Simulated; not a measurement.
# Cr4Au2C4, PBE: a self-consistent calculation at fixed positions

Program: an electronic-structure code (development build), plane waves with its own PAW datasets. The cell is a known structure type with other elements put in, at an estimated volume. It was generated, and needn't be a real material.

## Input

Lengths are in Å, energies in eV and positions fractional. Keys for the starting density, mixing and convergence are left out.

```yaml
crystal:
  lattice:
    - [2.974814, 0.0, 0.0]
    - [1.487407, -4.838503, 0.0]
    - [0.0, 0.0, -7.295278]
  atoms:
    - { symbol: Cr, position: [0.142, 0.716, 0.931] }
    - { symbol: Cr, position: [0.858, 0.284, 0.431] }
    - { symbol: Cr, position: [0.858, 0.284, 0.069] }
    - { symbol: Cr, position: [0.142, 0.716, 0.569] }
    - { symbol: Au, position: [0.406, 0.188, 0.75] }
    - { symbol: Au, position: [0.594, 0.812, 0.25] }
    - { symbol: C, position: [0.755, 0.49, 0.75] }
    - { symbol: C, position: [0.245, 0.51, 0.25] }
    - { symbol: C, position: [0.5, 0.0, 0.0] }
    - { symbol: C, position: [0.5, 0.0, 0.5] }
kpoints:
  mp_grid: { grid: [6, 4, 3], shift: [0.0, 0.0, 0.5] }
magnetization:
  spin_polarized: false
scf:
  occupations: { method: fermi_dirac }
  lower_state_search: "off"
hamiltonian:
  pseudopotentials: { kind: paw }
  xc: pbe
basis:
  ecutwfc: 420
```

## Result

- Free energy: -40803.9482 eV per cell, -4080.3948 eV per atom (its zero depends on the PAW datasets)
- Energy extrapolated to zero smearing: -40803.7864 eV per cell
- Valence electrons: 110
- k-points at the start of the run: 28
- Spin: not polarised

Electrons near each atom are the smooth valence density's integral over a sphere (radii in Å: Cr 1.40, Au 1.40, C 1.06). The spheres may overlap, only waves up to 11 Å⁻¹ are summed, and the values aren't ionic charges.

| Atom | Electrons |
|---|---|
| Cr 1 | 13.76 |
| Cr 2 | 13.76 |
| Cr 3 | 13.76 |
| Cr 4 | 13.76 |
| Au 5 | 18.55 |
| Au 6 | 18.55 |
| C 7 | 3.80 |
| C 8 | 3.80 |
| C 9 | 4.08 |
| C 10 | 4.08 |

Long-wave Fourier components of the smooth valence density, as its integral over the cell times exp(-iG·r), in electrons:

| h k l | d, Å | Re | Im |
|---|---|---|---|
| 0 1 0 | 4.838 | 1.82 | 0.00 |
| 0 1 1 | 4.032 | 8.52 | 0.00 |
| 0 1 -1 | 4.032 | -8.52 | 0.00 |
| 0 0 2 | 3.648 | 0.35 | 0.00 |
| 0 1 2 | 2.913 | -4.65 | 0.00 |
| 0 1 -2 | 2.913 | -4.65 | 0.00 |
| 1 0 1 | 2.649 | 18.7 | 0.00 |
| 1 0 -1 | 2.649 | -18.7 | 0.00 |
| 1 1 1 | 2.649 | -18.7 | 0.00 |
| 1 1 -1 | 2.649 | 18.7 | 0.00 |
| 0 2 0 | 2.419 | -35.2 | 0.00 |
| 0 2 1 | 2.296 | 17.1 | 0.00 |
| 0 2 -1 | 2.296 | -17.1 | 0.00 |
| 1 0 2 | 2.243 | 22.8 | 0.00 |

This state isn't known to be the ground state.
